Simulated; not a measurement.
# B2Be4O6F2, r2SCAN: a self-consistent calculation at fixed positions

Program: an electronic-structure code (development build), plane waves with its own PAW datasets. The cell is a known structure type with other elements put in, at an estimated volume, with no exact symmetry. It was generated, and needn't be a real material.

## Input

Lengths are in Å, energies in eV and positions fractional. Keys for the starting density, mixing and convergence are left out.

```yaml
crystal:
  lattice:
    - [4.51379355, 0.01592593, -0.04111627]
    - [-2.2431051, 3.9102152, -0.0238546]
    - [-2.32928936, 1.20207002, 8.48816748]
  atoms:
    - { symbol: B, position: [0.77214, 0.284134, 0.243527] }
    - { symbol: B, position: [0.295713, 0.763546, 0.737877] }
    - { symbol: Be, position: [0.405643, 0.555718, 0.278192] }
    - { symbol: Be, position: [0.041438, 0.896143, 0.202229] }
    - { symbol: Be, position: [0.500622, 0.395978, 0.678704] }
    - { symbol: Be, position: [0.968141, 0.102326, 0.801646] }
    - { symbol: O, position: [0.070163, 0.267038, 0.272604] }
    - { symbol: O, position: [0.768092, 0.539891, 0.259925] }
    - { symbol: O, position: [0.45764, 0.951946, 0.269216] }
    - { symbol: O, position: [0.933484, 0.774571, 0.768509] }
    - { symbol: O, position: [0.242592, 0.459443, 0.7395] }
    - { symbol: O, position: [0.534158, 0.05956, 0.730896] }
    - { symbol: F, position: [0.494662, 0.491269, 0.522599] }
    - { symbol: F, position: [0.966273, 0.967434, 0.001276] }
kpoints:
  mp_grid: { grid: [5, 5, 2], shift: [0.5, 0.0, 0.0] }
magnetization:
  spin_polarized: false
scf:
  occupations: { method: gaussian, width: 0.0923 }
  lower_state_search: "off"
hamiltonian:
  pseudopotentials: { kind: paw }
  xc: r2scan
basis:
  ecutwfc: 500
```

## Result

- Free energy: -5732.1146 eV per cell, -409.4368 eV per atom (its zero depends on the PAW datasets)
- Energy extrapolated to zero smearing: -5732.1146 eV per cell
- Valence electrons: 64
- k-points at the start of the run: 26
- Spin: not polarised

Electrons near each atom are the smooth valence density's integral over a sphere (radii in Å: B 1.15, Be 1.31, O 0.95, F 0.96). The spheres may overlap, only waves up to 11 Å⁻¹ are summed, and the values aren't ionic charges.

| Atom | Electrons |
|---|---|
| B 1 | 5.93 |
| B 2 | 5.60 |
| Be 3 | 4.20 |
| Be 4 | 3.78 |
| Be 5 | 6.08 |
| Be 6 | 4.49 |
| O 7 | 6.09 |
| O 8 | 6.20 |
| O 9 | 5.90 |
| O 10 | 5.82 |
| O 11 | 6.16 |
| O 12 | 6.14 |
| F 13 | 6.87 |
| F 14 | 6.78 |

Long-wave Fourier components of the smooth valence density, as the integral over the cell of the density times exp(-iG·r), in electrons:

| h k l | d, Å | Re | Im |
|---|---|---|---|
| 0 0 1 | 8.480 | -2.38 | 0.98 |
| 0 0 2 | 4.240 | -25.0 | 0.09 |
| 0 1 0 | 3.885 | -0.39 | 0.45 |
| 1 0 0 | 3.861 | -0.03 | 0.29 |
| 1 -1 -1 | 3.857 | 1.61 | -3.59 |
| 1 0 -1 | 3.777 | 8.31 | 4.20 |
| 1 -1 0 | 3.724 | 7.20 | -0.06 |
| 0 1 1 | 3.720 | 6.66 | 3.80 |
| 0 1 -1 | 3.369 | 17.1 | 2.02 |
| 1 -1 -2 | 3.331 | 16.6 | 0.57 |
| 1 0 1 | 3.299 | 18.3 | 0.36 |
| 1 0 -2 | 3.148 | 0.65 | -2.48 |
| 1 -1 1 | 3.088 | 0.80 | 1.47 |
| 0 1 2 | 3.071 | -0.29 | 2.84 |

This state isn't known to be the ground state.
